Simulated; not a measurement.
# TbIrO6Ba2, PBE: a self-consistent calculation at fixed positions

Program: an electronic-structure code (development build), plane waves with its own PAW datasets. The cell matches entry 1529057 of the Crystallography Open Database, at 1.018 times its volume per atom.

## Input

Lengths are in Å, energies in eV and positions fractional. Keys for the starting density, mixing and convergence are left out.

```yaml
crystal:
  lattice:
    - [0.0, 4.216735, 4.216735]
    - [4.216735, 0.0, 4.216735]
    - [4.216735, 4.216735, 0.0]
  atoms:
    - { symbol: Tb, position: [0.5, 0.5, 0.5] }
    - { symbol: Ir, position: [0.0, 0.0, 0.0] }
    - { symbol: O, position: [0.765, 0.235, 0.235] }
    - { symbol: O, position: [0.235, 0.765, 0.235] }
    - { symbol: O, position: [0.235, 0.765, 0.765] }
    - { symbol: O, position: [0.765, 0.235, 0.765] }
    - { symbol: O, position: [0.235, 0.235, 0.765] }
    - { symbol: O, position: [0.765, 0.765, 0.235] }
    - { symbol: Ba, position: [0.25, 0.25, 0.25] }
    - { symbol: Ba, position: [0.75, 0.75, 0.75] }
kpoints:
  mp_grid: { grid: [4, 4, 4], shift: [0.0, 0.0, 0.0] }
magnetization:
  spin_polarized: false
scf:
  occupations: { method: fermi_dirac }
  lower_state_search: "off"
hamiltonian:
  pseudopotentials: { kind: paw }
  xc: pbe
basis:
  ecutwfc: 420
```

## Result

- Free energy: -37186.0460 eV per cell, -3718.6046 eV per atom (its zero depends on the PAW datasets)
- Energy extrapolated to zero smearing: -37185.6275 eV per cell
- Valence electrons: 92
- k-points at the start of the run: 8
- Spin: not polarised

Electrons near each atom are the smooth valence density's integral over a sphere (radii in Å: Tb 1.40, Ir 1.40, O 0.95, Ba 1.40). The spheres may overlap, only waves up to 11 Å⁻¹ are summed, and the values aren't ionic charges.

| Atom | Electrons |
|---|---|
| Tb 1 | 17.12 |
| Ir 2 | 16.55 |
| O 3 | 5.67 |
| O 4 | 5.67 |
| O 5 | 5.67 |
| O 6 | 5.67 |
| O 7 | 5.67 |
| O 8 | 5.67 |
| Ba 9 | 7.36 |
| Ba 10 | 7.36 |

Long-wave Fourier components of the smooth valence density, as its integral over the cell times exp(-iG·r), in electrons:

| h k l | d, Å | Re | Im |
|---|---|---|---|
| 0 0 1 | 4.869 | 1.24 | 0.00 |
| 0 1 0 | 4.869 | 1.24 | 0.00 |
| 1 0 0 | 4.869 | 1.24 | 0.00 |
| 1 1 1 | 4.869 | 1.24 | 0.00 |
| 0 1 1 | 4.217 | 26.4 | 0.00 |
| 1 0 1 | 4.217 | 26.4 | 0.00 |
| 1 1 0 | 4.217 | 26.4 | 0.00 |
| 0 1 -1 | 2.982 | 19.3 | 0.00 |
| 1 0 -1 | 2.982 | 19.3 | 0.00 |
| 1 1 2 | 2.982 | 19.3 | 0.00 |
| 1 2 1 | 2.982 | 19.3 | 0.00 |
| 1 -1 0 | 2.982 | 19.3 | 0.00 |
| 2 1 1 | 2.982 | 19.3 | 0.00 |
| 0 1 2 | 2.543 | -2.66 | 0.00 |

This state isn't known to be the ground state.
